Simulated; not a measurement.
# S6Au2Tl2, a composed functional: a self-consistent calculation at fixed positions

Program: an electronic-structure code (development build), plane waves with its own PAW datasets. The cell is a known structure type with other elements put in, then strained and with its atoms displaced. It was generated, and needn't be a real material.

## Input

Lengths are in Å, energies in eV and positions fractional. Keys for the starting density, mixing and convergence are left out.

```yaml
crystal:
  lattice:
    - [-0.041231, 7.206404, -0.032891]
    - [4.071544, -3.64845, 4.657375]
    - [4.053656, 3.600997, -4.677905]
  atoms:
    - { symbol: S, position: [0.506427, 0.310426, 0.300189] }
    - { symbol: S, position: [0.499207, 0.709526, 0.701327] }
    - { symbol: Au, position: [0.333554, 0.351673, 0.683595] }
    - { symbol: Au, position: [0.679349, 0.660403, 0.308693] }
    - { symbol: Tl, position: [0.012242, 0.74034, 0.726945] }
    - { symbol: Tl, position: [0.990697, 0.258458, 0.276053] }
    - { symbol: S, position: [0.464163, 0.214742, 0.769422] }
    - { symbol: S, position: [0.986527, 0.21556, 0.762651] }
    - { symbol: S, position: [0.523423, 0.767079, 0.228701] }
    - { symbol: S, position: [0.009676, 0.779967, 0.230403] }
kpoints:
  mp_grid: { grid: [3, 3, 3], shift: [0.5, 0.5, 0.0] }
magnetization:
  spin_polarized: false
scf:
  occupations: { method: fermi_dirac }
  lower_state_search: "off"
hamiltonian:
  pseudopotentials: { kind: paw }
  xc: { exchange: r2scan, correlation: pbesol }
basis:
  ecutwfc: 500
```

## Result

- Free energy: -54742.3179 eV per cell, -5474.2318 eV per atom (its zero depends on the PAW datasets)
- Energy extrapolated to zero smearing: -54742.1721 eV per cell
- Valence electrons: 100
- k-points at the start of the run: 14
- Spin: not polarised

Electrons near each atom are the smooth valence density's integral over a sphere (radii in Å: S 1.32, Au 1.40, Tl 1.40). The spheres may overlap, only waves up to 11 Å⁻¹ are summed, and the values aren't ionic charges.

| Atom | Electrons |
|---|---|
| S 1 | 5.49 |
| S 2 | 5.41 |
| Au 3 | 18.76 |
| Au 4 | 19.00 |
| Tl 5 | 11.08 |
| Tl 6 | 11.08 |
| S 7 | 5.55 |
| S 8 | 5.67 |
| S 9 | 5.66 |
| S 10 | 6.00 |

Long-wave Fourier components of the smooth valence density, as its integral over the cell times exp(-iG·r), in electrons:

| h k l | d, Å | Re | Im |
|---|---|---|---|
| 0 0 1 | 6.135 | -16.7 | -0.18 |
| 0 1 0 | 6.104 | -19.3 | 1.01 |
| 1 -1 1 | 5.722 | -4.15 | -1.49 |
| 1 0 0 | 5.671 | -3.59 | 0.32 |
| 1 -1 0 | 5.422 | 33.3 | 0.09 |
| 1 0 1 | 5.360 | 33.8 | -0.51 |
| 0 1 -1 | 4.651 | -5.39 | 0.44 |
| 0 1 1 | 4.062 | 19.3 | 0.87 |
| 2 -1 1 | 3.603 | 35.6 | -1.27 |
| 1 -2 1 | 3.536 | -11.2 | -0.61 |
| 1 -1 2 | 3.531 | -17.7 | -0.68 |
| 1 0 -1 | 3.524 | -19.3 | 0.97 |
| 1 1 0 | 3.495 | -10.3 | 0.59 |
| 1 -2 0 | 3.322 | -26.3 | -0.17 |

This state isn't known to be the ground state.
